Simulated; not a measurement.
# Re4Pd4B4, r2SCAN: a self-consistent calculation at fixed positions

Program: an electronic-structure code (development build), plane waves with its own PAW datasets. The cell is a known structure type with other elements put in, at an estimated volume. It was generated, and needn't be a real material.

## Input

Lengths are in Å, energies in eV and positions fractional. Keys for the starting density, mixing and convergence are left out.

```yaml
crystal:
  lattice:
    - [5.928625, 0.0, 0.0]
    - [0.0, 3.381038, 0.0]
    - [0.0, 0.0, 6.87964]
  atoms:
    - { symbol: Re, position: [0.021, 0.25, 0.18] }
    - { symbol: Re, position: [0.479, 0.75, 0.68] }
    - { symbol: Re, position: [0.521, 0.25, 0.32] }
    - { symbol: Re, position: [0.979, 0.75, 0.82] }
    - { symbol: Pd, position: [0.142, 0.25, 0.561] }
    - { symbol: Pd, position: [0.358, 0.75, 0.061] }
    - { symbol: Pd, position: [0.642, 0.25, 0.939] }
    - { symbol: Pd, position: [0.858, 0.75, 0.439] }
    - { symbol: B, position: [0.765, 0.25, 0.623] }
    - { symbol: B, position: [0.735, 0.75, 0.123] }
    - { symbol: B, position: [0.265, 0.25, 0.877] }
    - { symbol: B, position: [0.235, 0.75, 0.377] }
kpoints:
  mp_grid: { grid: [3, 5, 3], shift: [0.5, 0.5, 0.0] }
magnetization:
  spin_polarized: false
scf:
  occupations: { method: fermi_dirac }
  lower_state_search: "off"
hamiltonian:
  pseudopotentials: { kind: paw }
  xc: r2scan
basis:
  ecutwfc: 500
```

## Result

- Free energy: -72088.7422 eV per cell, -6007.3952 eV per atom (its zero depends on the PAW datasets)
- Energy extrapolated to zero smearing: -72088.6148 eV per cell
- Valence electrons: 144
- k-points at the start of the run: 12
- Spin: not polarised

Electrons near each atom are the smooth valence density's integral over a sphere (radii in Å: Re 1.40, Pd 1.40, B 1.15). The spheres may overlap, only waves up to 11 Å⁻¹ are summed, and the values aren't ionic charges.

| Atom | Electrons |
|---|---|
| Re 1 | 13.67 |
| Re 2 | 13.67 |
| Re 3 | 13.67 |
| Re 4 | 13.67 |
| Pd 5 | 18.11 |
| Pd 6 | 18.11 |
| Pd 7 | 18.11 |
| Pd 8 | 18.11 |
| B 9 | 2.97 |
| B 10 | 2.97 |
| B 11 | 2.97 |
| B 12 | 2.97 |

Long-wave Fourier components of the smooth valence density, as its integral over the cell times exp(-iG·r), in electrons:

| h k l | d, Å | Re | Im |
|---|---|---|---|
| 1 0 1 | 4.491 | -15.6 | 0.00 |
| 1 0 -1 | 4.491 | -15.6 | 0.00 |
| 0 0 2 | 3.440 | 13.2 | 0.00 |
| 0 1 1 | 3.034 | -8.72 | 0.00 |
| 0 1 -1 | 3.034 | 8.72 | 0.00 |
| 1 0 2 | 2.975 | -23.0 | 0.00 |
| 1 0 -2 | 2.975 | 23.0 | 0.00 |
| 2 0 0 | 2.964 | 16.3 | 0.00 |
| 2 0 1 | 2.722 | 8.23 | 0.00 |
| 2 0 -1 | 2.722 | -8.23 | 0.00 |
| 1 1 1 | 2.701 | 25.8 | 0.00 |
| 1 1 -1 | 2.701 | 25.8 | 0.00 |
| 1 -1 1 | 2.701 | -25.8 | 0.00 |
| 1 -1 -1 | 2.701 | -25.8 | 0.00 |

This state isn't known to be the ground state.
